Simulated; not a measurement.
# Re2Ga2Si2, a composed functional: a self-consistent calculation at fixed positions

Program: an electronic-structure code (development build), plane waves with its own PAW datasets. The cell is strained, with displaced atoms. It was generated, and needn't be a real material.

## Input

Lengths are in Å, energies in eV and positions fractional. Keys for the starting density, mixing and convergence are left out.

```yaml
crystal:
  lattice:
    - [3.178559, -0.023761, 0.008547]
    - [-0.023761, 3.173461, 0.027534]
    - [0.021551, 0.069425, 8.074641]
  atoms:
    - { symbol: Re, position: [0.740847, 0.7605, 0.728666], spin: 2.0 }
    - { symbol: Re, position: [0.24235, 0.291071, 0.278501], spin: 2.0 }
    - { symbol: Ga, position: [0.258894, 0.247141, 0.903923] }
    - { symbol: Ga, position: [0.727588, 0.787042, 0.089226] }
    - { symbol: Si, position: [0.763849, 0.69346, 0.436064] }
    - { symbol: Si, position: [0.216959, 0.215682, 0.569894] }
kpoints:
  mp_grid: { grid: [3, 3, 1], shift: [0, 0, 0] }
magnetization:
  spin_polarized: true
scf:
  occupations: { method: fermi_dirac }
hamiltonian:
  pseudopotentials: { kind: paw }
  xc: { exchange: pbe, correlation: pbe, exx: { coeff: 0.434 } }
basis:
  ecutwfc: 420
```

## Result

The hybrid ran on the mesh above. Its free energy and density were then corrected to a 6×6×3 mesh, by adding the change that a PBE run showed between the two meshes.

- Free energy: -30575.1885 eV per cell, -5095.8648 eV per atom (its zero depends on the PAW datasets)
- Valence electrons: 64
- k-points at the start of the run: 5
- Spin: collinear, with every site's spin moment under 0.01 μB

Electrons near each atom are the smooth valence density's integral over a sphere (radii in Å: Re 1.40, Ga 1.40, Si 1.40). The spheres may overlap, only waves up to 11 Å⁻¹ are summed, and the values aren't ionic charges.

| Atom | Electrons |
|---|---|
| Re 1 | 14.02 |
| Re 2 | 13.98 |
| Ga 3 | 12.40 |
| Ga 4 | 12.30 |
| Si 5 | 4.25 |
| Si 6 | 4.23 |

Long-wave Fourier components of the smooth valence density, as its integral over the cell times exp(-iG·r), in electrons:

| h k l | d, Å | Re | Im |
|---|---|---|---|
| 0 0 1 | 8.074 | 9.97 | 0.64 |
| 0 0 2 | 4.037 | -9.32 | 1.19 |
| 1 0 0 | 3.178 | -1.53 | -0.06 |
| 0 1 0 | 3.173 | 0.47 | -0.01 |
| 0 1 1 | 2.971 | -2.89 | 2.24 |
| 1 0 1 | 2.963 | -7.20 | 0.08 |
| 1 0 -1 | 2.952 | 3.57 | 0.89 |
| 0 1 -1 | 2.936 | 7.46 | -1.50 |
| 0 0 3 | 2.691 | 3.22 | -0.61 |
| 0 1 2 | 2.516 | 20.1 | -2.38 |
| 1 0 2 | 2.504 | 17.8 | 1.23 |
| 1 0 -2 | 2.490 | -18.7 | -0.30 |
| 0 1 -2 | 2.474 | -16.0 | 2.68 |
| 1 -1 0 | 2.263 | 26.1 | 4.47 |

This state isn't known to be the ground state.
